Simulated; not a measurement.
# Be2CInNaS2, PBE: a self-consistent calculation at fixed positions

Program: an electronic-structure code (development build), plane waves with its own PAW datasets. The cell is a stack of two films. It was generated, and needn't be a real material.

## Input

Lengths are in Å, energies in eV and positions fractional. Keys for the starting density, mixing and convergence are left out.

```yaml
crystal:
  lattice:
    - [3.338061, -0.00343, -0.011384]
    - [1.666058, 2.889416, 0.012952]
    - [-0.034853, 0.065912, 10.20914]
  atoms:
    - { symbol: Be, position: [0.73439, 0.4845, 0.140436] }
    - { symbol: Be, position: [0.051987, 0.842752, 0.049403] }
    - { symbol: C, position: [0.396544, 0.170141, 0.099065] }
    - { symbol: In, position: [0.429671, 0.128479, 0.289453] }
    - { symbol: Na, position: [0.755938, 0.463689, 0.678563] }
    - { symbol: S, position: [0.40775, 0.141101, 0.892759] }
    - { symbol: S, position: [0.089792, 0.792518, 0.465832] }
kpoints:
  mp_grid: { grid: [6, 6, 2], shift: [0.5, 0.0, 0.5] }
magnetization:
  spin_polarized: false
scf:
  occupations: { method: gaussian, width: 0.03 }
  lower_state_search: "off"
hamiltonian:
  pseudopotentials: { kind: paw }
  xc: pbe
basis:
  ecutwfc: 420
```

## Result

- Free energy: -9321.8040 eV per cell, -1331.6863 eV per atom (its zero depends on the PAW datasets)
- Energy extrapolated to zero smearing: -9321.8034 eV per cell
- Valence electrons: 42
- k-points at the start of the run: 36
- Spin: not polarised

Electrons near each atom are the smooth valence density's integral over a sphere (radii in Å: Be 1.31, C 1.06, In 1.40, Na 1.40, S 1.32). The spheres may overlap, only waves up to 11 Å⁻¹ are summed, and the values aren't ionic charges.

| Atom | Electrons |
|---|---|
| Be 1 | 2.66 |
| Be 2 | 2.29 |
| C 3 | 3.99 |
| In 4 | 11.93 |
| Na 5 | 8.29 |
| S 6 | 5.34 |
| S 7 | 5.34 |

Long-wave Fourier components of the smooth valence density, as its integral over the cell times exp(-iG·r), in electrons:

| h k l | d, Å | Re | Im |
|---|---|---|---|
| 0 0 1 | 10.208 | -1.97 | -5.92 |
| 0 0 2 | 5.104 | -7.00 | 0.26 |
| 0 0 3 | 3.403 | 7.15 | 2.24 |
| 1 0 0 | 2.893 | -7.71 | -0.13 |
| 0 1 0 | 2.891 | 1.59 | -7.91 |
| 1 1 0 | 2.888 | -7.62 | -0.81 |
| 1 0 -1 | 2.793 | 5.63 | -8.47 |
| 0 1 1 | 2.791 | -0.28 | -12.8 |
| 1 1 1 | 2.780 | 4.73 | 8.57 |
| 1 1 -1 | 2.779 | -11.7 | -4.92 |
| 1 0 1 | 2.775 | -11.6 | 3.01 |
| 0 1 -1 | 2.772 | 5.95 | 6.98 |
| 0 0 4 | 2.552 | -0.24 | 1.64 |
| 1 0 -2 | 2.530 | -0.88 | -0.67 |

This state isn't known to be the ground state.
